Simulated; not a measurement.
# CuZr2Sb3, r2SCAN: a self-consistent calculation at fixed positions

Program: an electronic-structure code (development build), plane waves with its own PAW datasets. The cell matches entry 1526689 of the Crystallography Open Database, at 0.999 times its volume per atom.

## Input

Lengths are in Å, energies in eV and positions fractional. Keys for the starting density, mixing and convergence are left out.

```yaml
crystal:
  lattice:
    - [3.939451, 0.0, 0.0]
    - [0.0, 3.939451, 0.0]
    - [0.0, 0.0, 8.695004]
  atoms:
    - { symbol: Cu, position: [0.0, 0.0, 0.0] }
    - { symbol: Zr, position: [0.0, 0.5, 0.7365] }
    - { symbol: Zr, position: [0.5, 0.0, 0.2635] }
    - { symbol: Sb, position: [0.5, 0.5, 0.0] }
    - { symbol: Sb, position: [0.0, 0.5, 0.3835] }
    - { symbol: Sb, position: [0.5, 0.0, 0.6165] }
kpoints:
  mp_grid: { grid: [5, 5, 2], shift: [0.5, 0.5, 0.5] }
magnetization:
  spin_polarized: false
scf:
  occupations: { method: fermi_dirac, width: 0.0257 }
  lower_state_search: "off"
hamiltonian:
  pseudopotentials: { kind: paw }
  xc: r2scan
basis:
  ecutwfc: 500
```

## Result

- Free energy: -34521.8387 eV per cell, -5753.6398 eV per atom (its zero depends on the PAW datasets)
- Energy extrapolated to zero smearing: -34521.8356 eV per cell
- Valence electrons: 88
- k-points at the start of the run: 6
- Spin: not polarised

Electrons near each atom are the smooth valence density's integral over a sphere (radii in Å: Cu 1.40, Zr 1.40, Sb 1.40). The spheres may overlap, only waves up to 11 Å⁻¹ are summed, and the values aren't ionic charges.

| Atom | Electrons |
|---|---|
| Cu 1 | 18.47 |
| Zr 2 | 9.94 |
| Zr 3 | 9.94 |
| Sb 4 | 13.23 |
| Sb 5 | 13.24 |
| Sb 6 | 13.24 |

Long-wave Fourier components of the smooth valence density, as its integral over the cell times exp(-iG·r), in electrons:

| h k l | d, Å | Re | Im |
|---|---|---|---|
| 0 0 1 | 8.695 | 9.67 | 0.00 |
| 0 0 2 | 4.348 | 14.1 | 0.00 |
| 0 1 0 | 3.939 | 5.28 | 0.00 |
| 1 0 0 | 3.939 | 5.28 | 0.00 |
| 0 1 1 | 3.588 | 5.47 | -0.42 |
| 0 1 -1 | 3.588 | 5.47 | 0.42 |
| 1 0 1 | 3.588 | 5.47 | 0.42 |
| 1 0 -1 | 3.588 | 5.47 | -0.42 |
| 0 1 2 | 2.919 | 5.75 | -15.4 |
| 0 1 -2 | 2.919 | 5.75 | 15.4 |
| 1 0 2 | 2.919 | 5.75 | 15.4 |
| 1 0 -2 | 2.919 | 5.75 | -15.4 |
| 0 0 3 | 2.898 | 36.1 | 0.00 |
| 1 1 0 | 2.786 | -4.88 | 0.00 |

This state isn't known to be the ground state.
